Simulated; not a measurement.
# KAg2Li4Sb, HSE06: a self-consistent calculation at fixed positions

Program: an electronic-structure code (development build), plane waves with its own PAW datasets. The cell is a known structure type with other elements put in, at an estimated volume. It was generated, and needn't be a real material.

## Input

Lengths are in Å, energies in eV and positions fractional. Keys for the starting density, mixing and convergence are left out.

```yaml
crystal:
  lattice:
    - [-3.200513, 3.200513, 3.92186]
    - [3.200513, -3.200513, 3.92186]
    - [3.200513, 3.200513, -3.92186]
  atoms:
    - { symbol: K, position: [0.0, 0.0, 0.0] }
    - { symbol: Ag, position: [0.75, 0.25, 0.5] }
    - { symbol: Ag, position: [0.25, 0.75, 0.5] }
    - { symbol: Li, position: [0.857, 0.459, 0.0] }
    - { symbol: Li, position: [0.541, 0.541, 0.398] }
    - { symbol: Li, position: [0.459, 0.857, 0.0] }
    - { symbol: Li, position: [0.143, 0.143, 0.602] }
    - { symbol: Sb, position: [0.5, 0.5, 0.0] }
kpoints:
  mp_grid: { grid: [2, 2, 3], shift: [0, 0, 0] }
magnetization:
  spin_polarized: false
scf:
  occupations: { method: fermi_dirac }
hamiltonian:
  pseudopotentials: { kind: paw }
  xc: hse06
basis:
  ecutwfc: 420
```

## Result

The hybrid ran on the mesh above. Its free energy and density were then corrected to a 4×4×4 mesh, by adding the change that a PBE run showed between the two meshes.

- Free energy: -24030.6125 eV per cell, -3003.8266 eV per atom (its zero depends on the PAW datasets)
- Valence electrons: 74
- k-points at the start of the run: 6
- Spin: not polarised

Electrons near each atom are the smooth valence density's integral over a sphere (radii in Å: K 1.40, Ag 1.40, Li 1.40, Sb 1.40). The spheres may overlap, only waves up to 11 Å⁻¹ are summed, and the values aren't ionic charges.

| Atom | Electrons |
|---|---|
| K 1 | 7.87 |
| Ag 2 | 18.11 |
| Ag 3 | 18.11 |
| Li 4 | 3.21 |
| Li 5 | 3.22 |
| Li 6 | 3.21 |
| Li 7 | 3.21 |
| Sb 8 | 13.43 |

Long-wave Fourier components of the smooth valence density, as its integral over the cell times exp(-iG·r), in electrons:

| h k l | d, Å | Re | Im |
|---|---|---|---|
| 0 1 0 | 4.959 | -7.02 | 0.00 |
| 0 1 -1 | 4.959 | -7.02 | 0.00 |
| 1 0 0 | 4.959 | -7.02 | 0.00 |
| 1 0 -1 | 4.959 | -7.02 | 0.00 |
| 0 0 1 | 4.526 | -12.3 | 0.00 |
| 1 -1 0 | 4.526 | -12.3 | 0.00 |
| 1 1 -1 | 3.922 | -16.1 | 0.00 |
| 1 -1 1 | 3.200 | 35.3 | 0.00 |
| 1 -1 -1 | 3.200 | 35.3 | 0.00 |
| 0 2 -1 | 2.964 | 38.5 | 5.93 |
| 1 1 0 | 2.964 | 38.5 | -5.93 |
| 1 1 -2 | 2.964 | 38.5 | -5.93 |
| 2 0 -1 | 2.964 | 38.5 | 5.93 |
| 0 1 1 | 2.689 | -2.50 | 3.26 |

This state isn't known to be the ground state.
